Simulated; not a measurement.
# Pd4Ge4, r2SCAN +U with spin-orbit coupling: a self-consistent calculation at fixed positions

Program: an electronic-structure code (development build), plane waves with its own PAW datasets. The cell is a known structure type with other elements put in, then strained and with its atoms displaced. It was generated, and needn't be a real material.

## Input

Lengths are in Å, energies in eV and positions fractional. Keys for the starting density, mixing and convergence are left out.

```yaml
crystal:
  lattice:
    - [6.436116, -0.007538, -0.113687]
    - [-0.00663, 5.634788, -0.013113]
    - [-0.057019, -0.007477, 3.288241]
  atoms:
    - { symbol: Pd, position: [0.206917, 0.000243, 0.250592], spin: 1, spin_axis: [-0.01734, -0.00227, 0.99985] }
    - { symbol: Pd, position: [0.797908, 0.996285, 0.749592], spin: 1, spin_axis: [-0.01734, -0.00227, 0.99985] }
    - { symbol: Pd, position: [0.703921, 0.490159, 0.746906], spin: 1, spin_axis: [-0.01734, -0.00227, 0.99985] }
    - { symbol: Pd, position: [0.302136, 0.497557, 0.266078], spin: 1, spin_axis: [-0.01734, -0.00227, 0.99985] }
    - { symbol: Ge, position: [0.570015, 0.19413, 0.239787] }
    - { symbol: Ge, position: [0.437927, 0.81192, 0.759116] }
    - { symbol: Ge, position: [0.060994, 0.30957, 0.760157] }
    - { symbol: Ge, position: [0.936205, 0.700415, 0.2541] }
kpoints:
  mp_grid: { grid: [3, 3, 6], shift: [0.0, 0.0, 0.5] }
magnetization:
  noncollinear: true
  spin_orbit: true
scf:
  occupations: { method: fermi_dirac }
hamiltonian:
  pseudopotentials: { kind: paw_fr }
  xc: r2scan
  hubbard:
    projectors: all-electron-ortho-atomic
    sites: [{ species: Pd, l: d, u_eff: 0.56 }]
basis:
  ecutwfc: 500
```

## Result

- Free energy: -45116.5247 eV per cell, -5639.5656 eV per atom (its zero depends on the PAW datasets)
- Energy extrapolated to zero smearing: -45116.4890 eV per cell
- Valence electrons: 128
- k-points at the start of the run: 54
- Spin: spinor wavefunctions, with every site's spin moment under 0.01 μB

Electrons near each atom are the smooth valence density's integral over a sphere (radii in Å: Pd 1.40, Ge 1.40). The spheres may overlap, only waves up to 11 Å⁻¹ are summed, and the values aren't ionic charges.

| Atom | Electrons |
|---|---|
| Pd 1 | 17.72 |
| Pd 2 | 17.76 |
| Pd 3 | 17.74 |
| Pd 4 | 17.69 |
| Ge 5 | 13.37 |
| Ge 6 | 13.31 |
| Ge 7 | 13.29 |
| Ge 8 | 13.30 |

Eigenvalues of the Hubbard occupation matrices (spin and orbital together):

- Pd 1 4d: 0.87 0.87 0.88 0.88 0.94 0.94 0.96 0.96 0.97 0.97
- Pd 2 4d: 0.87 0.87 0.88 0.88 0.94 0.94 0.96 0.96 0.97 0.97
- Pd 3 4d: 0.87 0.87 0.88 0.88 0.94 0.94 0.96 0.96 0.97 0.97
- Pd 4 4d: 0.87 0.87 0.89 0.89 0.94 0.94 0.96 0.96 0.97 0.97

Long-wave Fourier components of the smooth valence density, as its integral over the cell times exp(-iG·r), in electrons:

| h k l | d, Å | Re | Im |
|---|---|---|---|
| 1 0 0 | 6.433 | -0.47 | 0.83 |
| 0 1 0 | 5.635 | 0.65 | -0.78 |
| 1 -1 0 | 4.244 | 1.56 | -0.55 |
| 1 1 0 | 4.234 | 2.89 | 0.45 |
| 0 0 1 | 3.287 | 0.04 | 0.04 |
| 2 0 0 | 3.217 | -13.0 | 0.97 |
| 1 0 -1 | 2.969 | 28.8 | 0.04 |
| 1 0 1 | 2.886 | -28.6 | 1.19 |
| 0 1 -1 | 2.845 | 1.10 | -0.57 |
| 0 1 1 | 2.833 | 1.95 | -1.07 |
| 0 2 0 | 2.817 | 16.1 | 3.65 |
| 2 -1 0 | 2.796 | 24.9 | -0.79 |
| 2 1 0 | 2.791 | -25.8 | 1.17 |
| 1 1 -1 | 2.630 | -31.1 | -0.74 |

This state isn't known to be the ground state.
